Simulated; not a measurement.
# O8La6Sb2, PBE: a self-consistent calculation at fixed positions

Program: an electronic-structure code (development build), plane waves with its own PAW datasets. The cell is a known structure type with other elements put in, then strained and with its atoms displaced. It was generated, and needn't be a real material.

## Input

Lengths are in Å, energies in eV and positions fractional. Keys for the starting density, mixing and convergence are left out.

```yaml
crystal:
  lattice:
    - [6.372407, 0.14428, -0.053786]
    - [0.164198, 6.971233, -0.148097]
    - [-2.026397, -0.159565, 5.622869]
  atoms:
    - { symbol: O, position: [0.213181, 0.355188, 0.458763] }
    - { symbol: O, position: [0.789516, 0.341555, 0.046518] }
    - { symbol: O, position: [0.765197, 0.693295, 0.503394] }
    - { symbol: O, position: [0.22848, 0.656488, 0.970505] }
    - { symbol: La, position: [0.505506, 0.36883, 0.237774] }
    - { symbol: La, position: [0.495466, 0.590456, 0.756893] }
    - { symbol: Sb, position: [0.001021, 0.172292, 0.229589] }
    - { symbol: Sb, position: [0.020162, 0.871502, 0.746497] }
    - { symbol: O, position: [0.199653, 0.094609, 0.96857] }
    - { symbol: O, position: [0.818336, 0.091423, 0.52595] }
    - { symbol: O, position: [0.786914, 0.888533, 0.979978] }
    - { symbol: O, position: [0.229606, 0.896701, 0.505851] }
    - { symbol: La, position: [0.50554, 0.834545, 0.229767] }
    - { symbol: La, position: [0.533275, 0.118955, 0.76602] }
    - { symbol: La, position: [0.989141, 0.59627, 0.246448] }
    - { symbol: La, position: [0.004003, 0.373288, 0.747317] }
kpoints:
  mp_grid: { grid: [3, 3, 3], shift: [0.0, 0.0, 0.0] }
magnetization:
  spin_polarized: false
scf:
  occupations: { method: fermi_dirac }
  lower_state_search: "off"
hamiltonian:
  pseudopotentials: { kind: paw }
  xc: pbe
basis:
  ecutwfc: 420
```

## Result

- Free energy: -55016.3291 eV per cell, -3438.5206 eV per atom (its zero depends on the PAW datasets)
- Energy extrapolated to zero smearing: -55016.2340 eV per cell
- Valence electrons: 144
- k-points at the start of the run: 14
- Spin: not polarised

Electrons near each atom are the smooth valence density's integral over a sphere (radii in Å: O 0.95, La 1.40, Sb 1.40). The spheres may overlap, only waves up to 11 Å⁻¹ are summed, and the values aren't ionic charges.

| Atom | Electrons |
|---|---|
| O 1 | 5.77 |
| O 2 | 5.90 |
| O 3 | 5.74 |
| O 4 | 5.73 |
| La 5 | 8.50 |
| La 6 | 8.47 |
| Sb 7 | 13.64 |
| Sb 8 | 13.31 |
| O 9 | 5.69 |
| O 10 | 5.65 |
| O 11 | 5.63 |
| O 12 | 5.59 |
| La 13 | 8.56 |
| La 14 | 8.44 |
| La 15 | 8.56 |
| La 16 | 8.49 |

Long-wave Fourier components of the smooth valence density, as its integral over the cell times exp(-iG·r), in electrons:

| h k l | d, Å | Re | Im |
|---|---|---|---|
| 0 1 0 | 6.961 | 5.92 | -1.88 |
| 1 0 0 | 5.975 | 18.9 | 0.40 |
| 0 0 1 | 5.602 | 3.90 | 1.11 |
| 1 0 -1 | 5.050 | -3.20 | -0.09 |
| 1 1 0 | 4.601 | 8.57 | -3.89 |
| 1 -1 0 | 4.470 | 6.73 | 5.70 |
| 0 1 -1 | 4.455 | 10.2 | -9.04 |
| 0 1 1 | 4.279 | -10.6 | 5.06 |
| 1 1 -1 | 4.213 | 17.9 | -7.66 |
| 1 -1 -1 | 3.972 | -15.2 | -1.66 |
| 1 0 1 | 3.524 | 1.24 | 0.57 |
| 0 2 0 | 3.481 | -7.25 | 3.90 |
| 1 -1 1 | 3.155 | 4.88 | 1.24 |
| 1 1 1 | 3.133 | -6.94 | 3.66 |

This state isn't known to be the ground state.
